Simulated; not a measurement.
# La2V2Ge6, a composed functional: a self-consistent calculation at fixed positions

Program: an electronic-structure code (development build), plane waves with its own PAW datasets. The cell is a known structure type with other elements put in, at an estimated volume. It was generated, and needn't be a real material.

## Input

Lengths are in Å, energies in eV and positions fractional. Keys for the starting density, mixing and convergence are left out.

```yaml
crystal:
  lattice:
    - [3.074545, 5.325264, 0.0]
    - [-3.074545, 5.325264, 0.0]
    - [0.0, 0.0, 5.718284]
  atoms:
    - { symbol: La, position: [0.3333, 0.3334, 0.75] }
    - { symbol: La, position: [0.6666, 0.6667, 0.25] }
    - { symbol: V, position: [0.0, 0.0, 0.0] }
    - { symbol: V, position: [0.0, 0.0, 0.5] }
    - { symbol: Ge, position: [0.19335, 0.19335, 0.25] }
    - { symbol: Ge, position: [0.80665, 0.3867, 0.75] }
    - { symbol: Ge, position: [0.6133, 0.19335, 0.25] }
    - { symbol: Ge, position: [0.80665, 0.80665, 0.75] }
    - { symbol: Ge, position: [0.19335, 0.6133, 0.25] }
    - { symbol: Ge, position: [0.3867, 0.80665, 0.75] }
kpoints:
  mp_grid: { grid: [2, 2, 2], shift: [0, 0, 0] }
magnetization:
  spin_polarized: false
scf:
  occupations: { method: cold, width: 0.0874 }
hamiltonian:
  pseudopotentials: { kind: paw }
  xc: { exchange: pbe, correlation: pbe, exx: { coeff: 0.39 } }
basis:
  ecutwfc: 420
```

## Result

The hybrid ran on the mesh above. Its free energy and density were then corrected to a 4×4×3 mesh, by adding the change that a PBE run showed between the two meshes.

- Free energy: -44115.7672 eV per cell, -4411.5767 eV per atom (its zero depends on the PAW datasets)
- Valence electrons: 132
- k-points at the start of the run: 6
- Spin: not polarised

Electrons near each atom are the smooth valence density's integral over a sphere (radii in Å: La 1.40, V 1.40, Ge 1.40). The spheres may overlap, only waves up to 11 Å⁻¹ are summed, and the values aren't ionic charges.

| Atom | Electrons |
|---|---|
| La 1 | 8.24 |
| La 2 | 8.24 |
| V 3 | 12.40 |
| V 4 | 12.40 |
| Ge 5 | 13.20 |
| Ge 6 | 13.20 |
| Ge 7 | 13.20 |
| Ge 8 | 13.20 |
| Ge 9 | 13.20 |
| Ge 10 | 13.20 |

Long-wave Fourier components of the smooth valence density, as its integral over the cell times exp(-iG·r), in electrons:

| h k l | d, Å | Re | Im |
|---|---|---|---|
| 0 1 0 | 5.325 | 13.1 | 0.00 |
| 1 0 0 | 5.325 | 13.1 | 0.00 |
| 1 1 0 | 5.325 | 13.2 | 0.00 |
| 0 1 1 | 3.897 | -17.0 | 0.00 |
| 0 1 -1 | 3.897 | 17.0 | 0.00 |
| 1 0 1 | 3.897 | -17.0 | 0.00 |
| 1 0 -1 | 3.897 | 17.0 | 0.00 |
| 1 1 1 | 3.897 | 16.9 | 0.00 |
| 1 1 -1 | 3.897 | -16.9 | 0.00 |
| 1 -1 0 | 3.075 | 10.1 | 0.01 |
| 1 2 0 | 3.075 | 10.1 | 0.00 |
| 2 1 0 | 3.075 | 10.1 | 0.00 |
| 0 0 2 | 2.859 | -47.5 | 0.00 |
| 0 2 0 | 2.663 | -12.6 | 0.00 |

This state isn't known to be the ground state.
